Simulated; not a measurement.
# Gd2O2I2, PBEsol with spin-orbit coupling: a self-consistent calculation at fixed positions

Program: an electronic-structure code (development build), plane waves with its own PAW datasets. The cell is a known structure type with other elements put in, at an estimated volume. It was generated, and needn't be a real material.

## Input

Lengths are in Å, energies in eV and positions fractional. Keys for the starting density, mixing and convergence are left out.

```yaml
crystal:
  lattice:
    - [4.170701, 0.0, 0.0]
    - [0.0, 4.170701, 0.0]
    - [0.0, 0.0, 9.460949]
  atoms:
    - { symbol: Gd, position: [0.0, 0.5, 0.13], spin: 7, spin_axis: [0.0, 0.0, 1.0] }
    - { symbol: Gd, position: [0.5, 0.0, 0.87], spin: -7, spin_axis: [0.0, 0.0, 1.0] }
    - { symbol: O, position: [0.0, 0.0, 0.0] }
    - { symbol: O, position: [0.5, 0.5, 0.0] }
    - { symbol: I, position: [0.0, 0.5, 0.67] }
    - { symbol: I, position: [0.5, 0.0, 0.33] }
kpoints:
  mp_grid: { grid: [4, 4, 2], shift: [0.0, 0.0, 0.5] }
magnetization:
  noncollinear: true
  spin_orbit: true
scf:
  occupations: { method: gaussian, width: 0.0184 }
hamiltonian:
  pseudopotentials: { kind: paw_fr }
  xc: pbesol
basis:
  ecutwfc: 420
```

## Result

- Free energy: -34478.4060 eV per cell, -5746.4010 eV per atom (its zero depends on the PAW datasets)
- Energy extrapolated to zero smearing: -34478.4060 eV per cell
- Valence electrons: 82
- k-points at the start of the run: 6
- Spin: spinor wavefunctions
- Total spin moment of the cell: about (0.0, 0.0, 0.0) μB

Electrons near each atom are the smooth valence density's integral over a sphere (radii in Å: Gd 1.40, O 0.95, I 1.40). The spheres may overlap, only waves up to 11 Å⁻¹ are summed, and the values aren't ionic charges. The spin moments are the program's own, under a smooth weight round each atom that overlaps its neighbours', so an atom can show some of a neighbour's spin and they needn't add up to the total.

| Atom | Electrons | Spin moment (x, y, z), μB |
|---|---|---|
| Gd 1 | 15.56 | 0.00, 0.00, 6.60 |
| Gd 2 | 15.56 | 0.00, 0.00, -6.60 |
| O 3 | 5.60 | 0.00, 0.00, 0.00 |
| O 4 | 5.60 | 0.00, 0.00, 0.00 |
| I 5 | 15.09 | 0.00, 0.00, 0.00 |
| I 6 | 15.09 | 0.00, 0.00, 0.00 |

Long-wave Fourier components of the smooth valence density, as its integral over the cell times exp(-iG·r), in electrons:

| h k l | d, Å | Re | Im |
|---|---|---|---|
| 0 0 1 | 9.461 | 19.2 | 0.00 |
| 0 0 2 | 4.731 | -5.15 | 0.00 |
| 0 1 1 | 3.816 | 0.00 | -3.36 |
| 0 1 -1 | 3.816 | 0.00 | 3.36 |
| 1 0 1 | 3.816 | 0.00 | 3.36 |
| 1 0 -1 | 3.816 | 0.00 | -3.36 |
| 0 0 3 | 3.154 | 13.6 | 0.00 |
| 0 1 2 | 3.128 | 0.00 | 39.2 |
| 0 1 -2 | 3.128 | 0.00 | -39.2 |
| 1 0 2 | 3.128 | 0.00 | -39.2 |
| 1 0 -2 | 3.128 | 0.00 | 39.2 |
| 1 1 0 | 2.949 | -31.3 | 0.00 |
| 1 -1 0 | 2.949 | -31.3 | 0.00 |
| 1 1 1 | 2.816 | 4.38 | 0.00 |

This state isn't known to be the ground state.
